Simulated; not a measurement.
# B2La2N2Ni2, r2SCAN: a self-consistent calculation at fixed positions

Program: an electronic-structure code (development build), plane waves with its own PAW datasets. The cell is strained, with displaced atoms. It was generated, and needn't be a real material.

## Input

Lengths are in Å, energies in eV and positions fractional. Keys for the starting density, mixing and convergence are left out.

```yaml
crystal:
  lattice:
    - [3.69432, 0.021184, 0.010007]
    - [0.021184, 3.748568, 0.002883]
    - [0.020498, 0.005906, 7.682592]
  atoms:
    - { symbol: B, position: [0.73412, 0.764261, 0.431662] }
    - { symbol: B, position: [0.238506, 0.281852, 0.559637] }
    - { symbol: La, position: [0.246819, 0.246751, 0.160315] }
    - { symbol: La, position: [0.740578, 0.763092, 0.822179] }
    - { symbol: "N", position: [0.758223, 0.733106, 0.185148] }
    - { symbol: "N", position: [0.24494, 0.265115, 0.821299] }
    - { symbol: Ni, position: [0.758292, 0.23832, 0.502971] }
    - { symbol: Ni, position: [0.224607, 0.761276, 0.507444] }
kpoints:
  mp_grid: { grid: [5, 5, 3], shift: [0.0, 0.0, 0.5] }
magnetization:
  spin_polarized: false
scf:
  occupations: { method: fermi_dirac }
  lower_state_search: "off"
hamiltonian:
  pseudopotentials: { kind: paw }
  xc: r2scan
basis:
  ecutwfc: 500
```

## Result

- Free energy: -25307.6068 eV per cell, -3163.4508 eV per atom (its zero depends on the PAW datasets)
- Energy extrapolated to zero smearing: -25307.5756 eV per cell
- Valence electrons: 74
- k-points at the start of the run: 38
- Spin: not polarised

Electrons near each atom are the smooth valence density's integral over a sphere (radii in Å: B 1.15, La 1.40, N 1.02, Ni 1.38). The spheres may overlap, only waves up to 11 Å⁻¹ are summed, and the values aren't ionic charges.

| Atom | Electrons |
|---|---|
| B 1 | 3.20 |
| B 2 | 3.31 |
| La 3 | 8.29 |
| La 4 | 8.29 |
| N 5 | 4.75 |
| N 6 | 4.74 |
| Ni 7 | 18.69 |
| Ni 8 | 18.69 |

Long-wave Fourier components of the smooth valence density, as its integral over the cell times exp(-iG·r), in electrons:

| h k l | d, Å | Re | Im |
|---|---|---|---|
| 0 0 1 | 7.683 | -26.3 | 1.42 |
| 0 0 2 | 3.841 | 21.3 | -2.29 |
| 0 1 0 | 3.748 | 1.72 | 0.00 |
| 1 0 0 | 3.694 | 3.24 | 0.14 |
| 0 1 1 | 3.371 | -2.74 | -0.38 |
| 0 1 -1 | 3.367 | -1.31 | -0.80 |
| 1 0 1 | 3.336 | -2.78 | -0.92 |
| 1 0 -1 | 3.322 | -3.13 | -0.56 |
| 0 1 2 | 2.685 | 0.48 | -0.65 |
| 0 1 -2 | 2.681 | 3.45 | -1.19 |
| 1 0 2 | 2.670 | -0.25 | -1.30 |
| 1 0 -2 | 2.655 | 5.44 | -0.09 |
| 1 1 0 | 2.646 | 10.8 | 1.54 |
| 1 -1 0 | 2.616 | -10.7 | -0.43 |

This state isn't known to be the ground state.
